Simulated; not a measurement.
# Rb2F8Au2, PBE: a self-consistent calculation at fixed positions

Program: an electronic-structure code (development build), plane waves with its own PAW datasets. The cell matches entry 1510144 of the Crystallography Open Database, at 0.987 times its volume per atom.

## Input

Lengths are in Å, energies in eV and positions fractional. Keys for the starting density, mixing and convergence are left out.

```yaml
crystal:
  lattice:
    - [0.0, 6.153651, 0.0]
    - [6.153651, 0.0, 0.0]
    - [3.076825, 3.076825, -5.899738]
  atoms:
    - { symbol: Rb, position: [0.25, 0.25, 0.5] }
    - { symbol: Rb, position: [0.75, 0.75, 0.5] }
    - { symbol: F, position: [0.781, 0.281, 0.762] }
    - { symbol: F, position: [0.281, 0.457, 0.762] }
    - { symbol: F, position: [0.457, 0.957, 0.762] }
    - { symbol: F, position: [0.957, 0.781, 0.762] }
    - { symbol: F, position: [0.719, 0.543, 0.238] }
    - { symbol: F, position: [0.219, 0.719, 0.238] }
    - { symbol: F, position: [0.043, 0.219, 0.238] }
    - { symbol: F, position: [0.543, 0.043, 0.238] }
    - { symbol: Au, position: [0.5, 0.0, 0.0] }
    - { symbol: Au, position: [0.0, 0.5, 0.0] }
kpoints:
  mp_grid: { grid: [4, 4, 3], shift: [0.5, 0.5, 0.0] }
magnetization:
  spin_polarized: false
scf:
  occupations: { method: fermi_dirac }
  lower_state_search: "off"
hamiltonian:
  pseudopotentials: { kind: paw }
  xc: pbe
basis:
  ecutwfc: 420
```

## Result

- Free energy: -39299.4186 eV per cell, -3274.9515 eV per atom (its zero depends on the PAW datasets)
- Energy extrapolated to zero smearing: -39299.4185 eV per cell
- Valence electrons: 112
- k-points at the start of the run: 16
- Spin: not polarised

Electrons near each atom are the smooth valence density's integral over a sphere (radii in Å: Rb 1.40, F 0.96, Au 1.40). The spheres may overlap, only waves up to 11 Å⁻¹ are summed, and the values aren't ionic charges.

| Atom | Electrons |
|---|---|
| Rb 1 | 7.49 |
| Rb 2 | 7.49 |
| F 3 | 6.66 |
| F 4 | 6.66 |
| F 5 | 6.66 |
| F 6 | 6.66 |
| F 7 | 6.66 |
| F 8 | 6.66 |
| F 9 | 6.66 |
| F 10 | 6.66 |
| Au 11 | 17.95 |
| Au 12 | 17.95 |

Long-wave Fourier components of the smooth valence density, as its integral over the cell times exp(-iG·r), in electrons:

| h k l | d, Å | Re | Im |
|---|---|---|---|
| 0 0 1 | 5.900 | 22.4 | 0.00 |
| 1 1 1 | 4.351 | -31.0 | 0.00 |
| 1 -1 0 | 4.351 | -31.0 | 0.00 |
| 1 1 0 | 3.502 | -36.8 | 0.00 |
| 1 1 2 | 3.502 | -36.8 | 0.00 |
| 1 -1 1 | 3.502 | -36.8 | 0.00 |
| 1 -1 -1 | 3.502 | -36.8 | 0.00 |
| 0 2 1 | 3.077 | 12.3 | 0.00 |
| 2 0 1 | 3.077 | 12.3 | 0.00 |
| 0 0 2 | 2.950 | -11.8 | 0.00 |
| 0 2 0 | 2.728 | 12.2 | 0.00 |
| 0 2 2 | 2.728 | 12.2 | 0.00 |
| 2 0 0 | 2.728 | 12.2 | 0.00 |
| 2 0 2 | 2.728 | 12.2 | 0.00 |

This state isn't known to be the ground state.
